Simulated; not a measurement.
# TeK2Cl6, PBE: a self-consistent calculation at fixed positions

Program: an electronic-structure code (development build), plane waves with its own PAW datasets. The cell is a known structure type with other elements put in, at an estimated volume. It was generated, and needn't be a real material.

## Input

Lengths are in Å, energies in eV and positions fractional. Keys for the starting density, mixing and convergence are left out.

```yaml
crystal:
  lattice:
    - [0.0, 4.967709, 4.967709]
    - [4.967709, 0.0, 4.967709]
    - [4.967709, 4.967709, 0.0]
  atoms:
    - { symbol: Te, position: [0.0, 0.0, 0.0] }
    - { symbol: K, position: [0.25, 0.25, 0.25] }
    - { symbol: K, position: [0.75, 0.75, 0.75] }
    - { symbol: Cl, position: [0.755, 0.245, 0.245] }
    - { symbol: Cl, position: [0.245, 0.755, 0.245] }
    - { symbol: Cl, position: [0.245, 0.755, 0.755] }
    - { symbol: Cl, position: [0.755, 0.245, 0.755] }
    - { symbol: Cl, position: [0.245, 0.245, 0.755] }
    - { symbol: Cl, position: [0.755, 0.755, 0.245] }
kpoints:
  mp_grid: { grid: [3, 3, 3], shift: [0.0, 0.0, 0.0] }
magnetization:
  spin_polarized: false
scf:
  occupations: { method: fermi_dirac }
  lower_state_search: "off"
hamiltonian:
  pseudopotentials: { kind: paw }
  xc: pbe
basis:
  ecutwfc: 420
```

## Result

- Free energy: -16543.1241 eV per cell, -1838.1249 eV per atom (its zero depends on the PAW datasets)
- Energy extrapolated to zero smearing: -16543.1241 eV per cell
- Valence electrons: 76
- k-points at the start of the run: 4
- Spin: not polarised

Electrons near each atom are the smooth valence density's integral over a sphere (radii in Å: Te 1.40, K 1.40, Cl 1.28). The spheres may overlap, only waves up to 11 Å⁻¹ are summed, and the values aren't ionic charges.

| Atom | Electrons |
|---|---|
| Te 1 | 14.13 |
| K 2 | 7.78 |
| K 3 | 7.78 |
| Cl 4 | 6.25 |
| Cl 5 | 6.25 |
| Cl 6 | 6.25 |
| Cl 7 | 6.25 |
| Cl 8 | 6.25 |
| Cl 9 | 6.25 |

Long-wave Fourier components of the smooth valence density, as its integral over the cell times exp(-iG·r), in electrons:

| h k l | d, Å | Re | Im |
|---|---|---|---|
| 0 0 1 | 5.736 | 14.3 | 0.00 |
| 0 1 0 | 5.736 | 14.3 | 0.00 |
| 1 0 0 | 5.736 | 14.3 | 0.00 |
| 1 1 1 | 5.736 | 14.3 | 0.00 |
| 0 1 1 | 4.968 | 9.73 | 0.00 |
| 1 0 1 | 4.968 | 9.73 | 0.00 |
| 1 1 0 | 4.968 | 9.73 | 0.00 |
| 0 1 -1 | 3.513 | 13.2 | 0.00 |
| 1 0 -1 | 3.513 | 13.2 | 0.00 |
| 1 1 2 | 3.513 | 13.2 | 0.00 |
| 1 2 1 | 3.513 | 13.2 | 0.00 |
| 1 -1 0 | 3.513 | 13.2 | 0.00 |
| 2 1 1 | 3.513 | 13.2 | 0.00 |
| 0 1 2 | 2.996 | 8.98 | 0.00 |

This state isn't known to be the ground state.
